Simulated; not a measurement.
# Li4Cu4O12, PBE +U: a self-consistent calculation at fixed positions

Program: an electronic-structure code (development build), plane waves with its own PAW datasets. The cell is a known structure type with other elements put in, at an estimated volume. It was generated, and needn't be a real material.

## Input

Lengths are in Å, energies in eV and positions fractional. Keys for the starting density, mixing and convergence are left out.

```yaml
crystal:
  lattice:
    - [2.56479363, 4.4423605, 0.0]
    - [7.69438088, -4.4423605, 0.0]
    - [-2.56479363, 1.48078716, 4.495497]
  atoms:
    - { symbol: Li, position: [0.0, 0.285, 0.855] }
    - { symbol: Li, position: [0.5, 0.785, 0.855] }
    - { symbol: Li, position: [0.0, 0.785, 0.355] }
    - { symbol: Li, position: [0.5, 0.285, 0.355] }
    - { symbol: Cu, position: [0.0, 0.009, 0.027], spin: 1.0 }
    - { symbol: Cu, position: [0.5, 0.509, 0.027], spin: 1.0 }
    - { symbol: Cu, position: [0.0, 0.509, 0.527], spin: -1.0 }
    - { symbol: Cu, position: [0.5, 0.009, 0.527], spin: -1.0 }
    - { symbol: O, position: [0.19315, 0.94655, 0.2499] }
    - { symbol: O, position: [0.69315, 0.44655, 0.2499] }
    - { symbol: O, position: [0.1983, 0.5551, 0.2499] }
    - { symbol: O, position: [0.6983, 0.0551, 0.2499] }
    - { symbol: O, position: [0.10855, 0.24825, 0.2499] }
    - { symbol: O, position: [0.60855, 0.74825, 0.2499] }
    - { symbol: O, position: [0.30685, 0.94655, 0.7499] }
    - { symbol: O, position: [0.80685, 0.44655, 0.7499] }
    - { symbol: O, position: [0.3017, 0.5551, 0.7499] }
    - { symbol: O, position: [0.8017, 0.0551, 0.7499] }
    - { symbol: O, position: [0.39145, 0.24825, 0.7499] }
    - { symbol: O, position: [0.89145, 0.74825, 0.7499] }
kpoints:
  mp_grid: { grid: [4, 3, 4], shift: [0.0, 0.5, 0.5] }
magnetization:
  spin_polarized: true
scf:
  occupations: { method: fermi_dirac }
hamiltonian:
  pseudopotentials: { kind: paw }
  xc: pbe
  hubbard:
    projectors: all-electron-ortho-atomic
    sites: [{ species: Cu, l: d, u: 7.25, j: 0.85 }]
basis:
  ecutwfc: 420
```

## Result

- Free energy: -34098.6921 eV per cell, -1704.9346 eV per atom (its zero depends on the PAW datasets)
- Energy extrapolated to zero smearing: -34098.4802 eV per cell
- Valence electrons: 160
- k-points at the start of the run: 24
- Spin: collinear
- Total spin moment of the cell: about 7.9 μB

Electrons near each atom are the smooth valence density's integral over a sphere (radii in Å: Li 1.40, Cu 1.40, O 0.95). The spheres may overlap, only waves up to 11 Å⁻¹ are summed, and the values aren't ionic charges. The spin moments are the program's own, from other spheres that don't overlap.

| Atom | Electrons | Spin moment, μB |
|---|---|---|
| Li 1 | 3.05 | 0.00 |
| Li 2 | 3.05 | 0.00 |
| Li 3 | 3.05 | 0.00 |
| Li 4 | 3.05 | 0.00 |
| Cu 5 | 19.65 | 0.60 |
| Cu 6 | 19.65 | 0.60 |
| Cu 7 | 19.64 | -0.25 |
| Cu 8 | 19.64 | -0.25 |
| O 9 | 5.46 | 0.55 |
| O 10 | 5.46 | 0.55 |
| O 11 | 5.46 | 0.55 |
| O 12 | 5.46 | 0.55 |
| O 13 | 5.46 | 0.55 |
| O 14 | 5.46 | 0.55 |
| O 15 | 5.46 | 0.49 |
| O 16 | 5.46 | 0.49 |
| O 17 | 5.46 | 0.49 |
| O 18 | 5.46 | 0.49 |
| O 19 | 5.46 | 0.49 |
| O 20 | 5.46 | 0.49 |

Long-wave Fourier components of the smooth valence density, as its integral over the cell times exp(-iG·r), in electrons:

| h k l | d, Å | Re | Im |
|---|---|---|---|
| 1 -1 0 | 4.219 | 0.03 | -0.01 |
| 1 1 0 | 4.219 | 0.03 | 0.01 |
| 0 2 -1 | 4.219 | 0.03 | -0.01 |
| 1 -1 1 | 3.710 | 65.2 | -4.25 |
| 1 1 -1 | 3.710 | 65.2 | 4.25 |
| 0 2 0 | 3.710 | 65.2 | -4.25 |
| 1 -1 -1 | 2.686 | 48.7 | 18.3 |
| 0 2 -2 | 2.686 | 48.7 | 18.3 |
| 1 1 1 | 2.686 | 48.7 | -18.3 |
| 2 0 0 | 2.565 | 39.0 | 0.02 |
| 1 -3 1 | 2.565 | 39.0 | -0.02 |
| 1 3 -1 | 2.565 | 39.0 | -0.02 |
| 1 -1 2 | 2.306 | 0.02 | -0.03 |
| 1 1 -2 | 2.306 | 0.02 | 0.03 |

This state isn't known to be the ground state.
